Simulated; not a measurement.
# NdHgH3Zn, PBE: a self-consistent calculation at fixed positions

Program: an electronic-structure code (development build), plane waves with its own PAW datasets. The cell is a crystal's, with a point defect. It was generated, and needn't be a real material.

## Input

Lengths are in Å, energies in eV and positions fractional. Keys for the starting density, mixing and convergence are left out.

```yaml
crystal:
  lattice:
    - [-0.006459, 4.103878, -0.127542]
    - [4.225865, -0.006459, -0.005695]
    - [2.116761, 2.206773, -5.064368]
  atoms:
    - { symbol: Nd, position: [0.117962, 0.131108, 0.748339] }
    - { symbol: Hg, position: [0.516585, 0.505428, 0.981796] }
    - { symbol: H, position: [0.852373, 0.389623, 0.238779] }
    - { symbol: H, position: [0.388267, 0.860401, 0.243403] }
    - { symbol: H, position: [0.732732, 0.717153, 0.524929] }
    - { symbol: Zn, position: [0.062628, 0.816305, 0.321288] }
kpoints:
  mp_grid: { grid: [5, 5, 4], shift: [0.0, 0.5, 0.0] }
magnetization:
  spin_polarized: false
scf:
  occupations: { method: fermi_dirac }
  lower_state_search: "off"
hamiltonian:
  pseudopotentials: { kind: paw }
  xc: pbe
basis:
  ecutwfc: 420
```

## Result

- Free energy: -24505.5282 eV per cell, -4084.2547 eV per atom (its zero depends on the PAW datasets)
- Energy extrapolated to zero smearing: -24505.1844 eV per cell
- Valence electrons: 49
- k-points at the start of the run: 51
- Spin: not polarised

Electrons near each atom are the smooth valence density's integral over a sphere (radii in Å: Nd 1.40, Hg 1.40, H 0.66, Zn 1.40). The spheres may overlap, only waves up to 11 Å⁻¹ are summed, and the values aren't ionic charges.

| Atom | Electrons |
|---|---|
| Nd 1 | 11.52 |
| Hg 2 | 18.68 |
| H 3 | 0.53 |
| H 4 | 0.89 |
| H 5 | 0.79 |
| Zn 6 | 12.15 |

Long-wave Fourier components of the smooth valence density, as its integral over the cell times exp(-iG·r), in electrons:

| h k l | d, Å | Re | Im |
|---|---|---|---|
| 0 0 1 | 4.990 | 11.2 | 1.15 |
| 0 1 1 | 3.896 | -2.32 | -3.39 |
| 0 1 0 | 3.887 | -5.51 | 3.93 |
| 1 0 1 | 3.877 | -16.2 | -0.79 |
| 1 0 0 | 3.710 | 0.01 | -6.65 |
| 1 -1 0 | 2.947 | 18.2 | -8.78 |
| 1 1 1 | 2.937 | 20.5 | -8.14 |
| 1 0 2 | 2.666 | -17.2 | 10.3 |
| 0 1 2 | 2.618 | -22.0 | 0.44 |
| 0 1 -1 | 2.610 | -22.5 | -3.00 |
| 1 -1 1 | 2.587 | 2.67 | 10.3 |
| 1 1 2 | 2.585 | 2.26 | 8.58 |
| 1 0 -1 | 2.507 | -14.0 | 5.23 |
| 0 0 2 | 2.495 | -0.19 | 7.98 |

This state isn't known to be the ground state.
